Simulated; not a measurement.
# Pb2CoO6, a composed functional +U: a self-consistent calculation at fixed positions

Program: an electronic-structure code (development build), plane waves with its own PAW datasets. The cell is a crystal's, with a point defect. It was generated, and needn't be a real material.

## Input

Lengths are in Å, energies in eV and positions fractional. Keys for the starting density, mixing and convergence are left out.

```yaml
crystal:
  lattice:
    - [-2.769992, 2.764201, 3.758431]
    - [2.923711, -2.891712, 3.957349]
    - [2.6775, 2.799219, -3.848621]
  atoms:
    - { symbol: Pb, position: [0.232778, 0.757329, 0.478233] }
    - { symbol: Pb, position: [0.734126, 0.238865, 0.500557] }
    - { symbol: Co, position: [0.023703, 0.028498, 0.036589] }
    - { symbol: O, position: [0.245501, 0.27721, 0.544145] }
    - { symbol: O, position: [0.253116, 0.727202, 0.028112] }
    - { symbol: O, position: [0.724266, 0.790221, 0.435373] }
    - { symbol: O, position: [0.72707, 0.197291, 0.986061] }
    - { symbol: O, position: [0.258618, 0.252947, 0.970812] }
    - { symbol: O, position: [0.75152, 0.746785, 0.030398] }
kpoints:
  mp_grid: { grid: [4, 4, 5], shift: [0.0, 0.0, 0.0] }
magnetization:
  spin_polarized: false
scf:
  occupations: { method: fermi_dirac }
  lower_state_search: "off"
hamiltonian:
  pseudopotentials: { kind: paw }
  xc: { exchange: { rpbe: 0.37, rpw86: 0.63 }, correlation: pbe }
  hubbard:
    projectors: all-electron-ortho-atomic
    sites: [{ species: Co, l: d, u_eff: 6.04 }]
basis:
  ecutwfc: 420
```

## Result

- Free energy: -32486.7874 eV per cell, -3609.6430 eV per atom (its zero depends on the PAW datasets)
- Energy extrapolated to zero smearing: -32486.5888 eV per cell
- Valence electrons: 81
- k-points at the start of the run: 42
- Spin: not polarised

Electrons near each atom are the smooth valence density's integral over a sphere (radii in Å: Pb 1.40, Co 1.39, O 0.95). The spheres may overlap, only waves up to 11 Å⁻¹ are summed, and the values aren't ionic charges.

| Atom | Electrons |
|---|---|
| Pb 1 | 11.69 |
| Pb 2 | 11.71 |
| Co 3 | 16.88 |
| O 4 | 5.39 |
| O 5 | 5.39 |
| O 6 | 5.34 |
| O 7 | 5.46 |
| O 8 | 5.38 |
| O 9 | 5.37 |

Eigenvalues of the Hubbard occupation matrices (for one spin):

- Co 3 3d: 0.38 0.40 0.96 0.97 0.98

Long-wave Fourier components of the smooth valence density, as its integral over the cell times exp(-iG·r), in electrons:

| h k l | d, Å | Re | Im |
|---|---|---|---|
| 0 1 0 | 4.614 | 16.6 | -2.54 |
| 0 1 -1 | 4.578 | 5.57 | 1.83 |
| 1 0 -1 | 4.448 | 11.2 | 1.31 |
| 1 0 0 | 4.442 | 12.5 | -2.29 |
| 1 -1 0 | 4.009 | 5.04 | 3.16 |
| 0 0 1 | 3.882 | 5.66 | -5.45 |
| 1 1 -1 | 3.854 | 4.69 | -0.32 |
| 0 2 -1 | 2.851 | 17.1 | -10.0 |
| 1 -1 -1 | 2.798 | 17.5 | 2.35 |
| 1 -1 1 | 2.780 | 18.2 | -1.48 |
| 1 1 0 | 2.741 | 16.1 | 1.34 |
| 1 1 -2 | 2.729 | 18.6 | 6.24 |
| 2 0 -1 | 2.711 | 16.9 | 1.16 |
| 1 -2 0 | 2.442 | 9.51 | 3.18 |

This state isn't known to be the ground state.
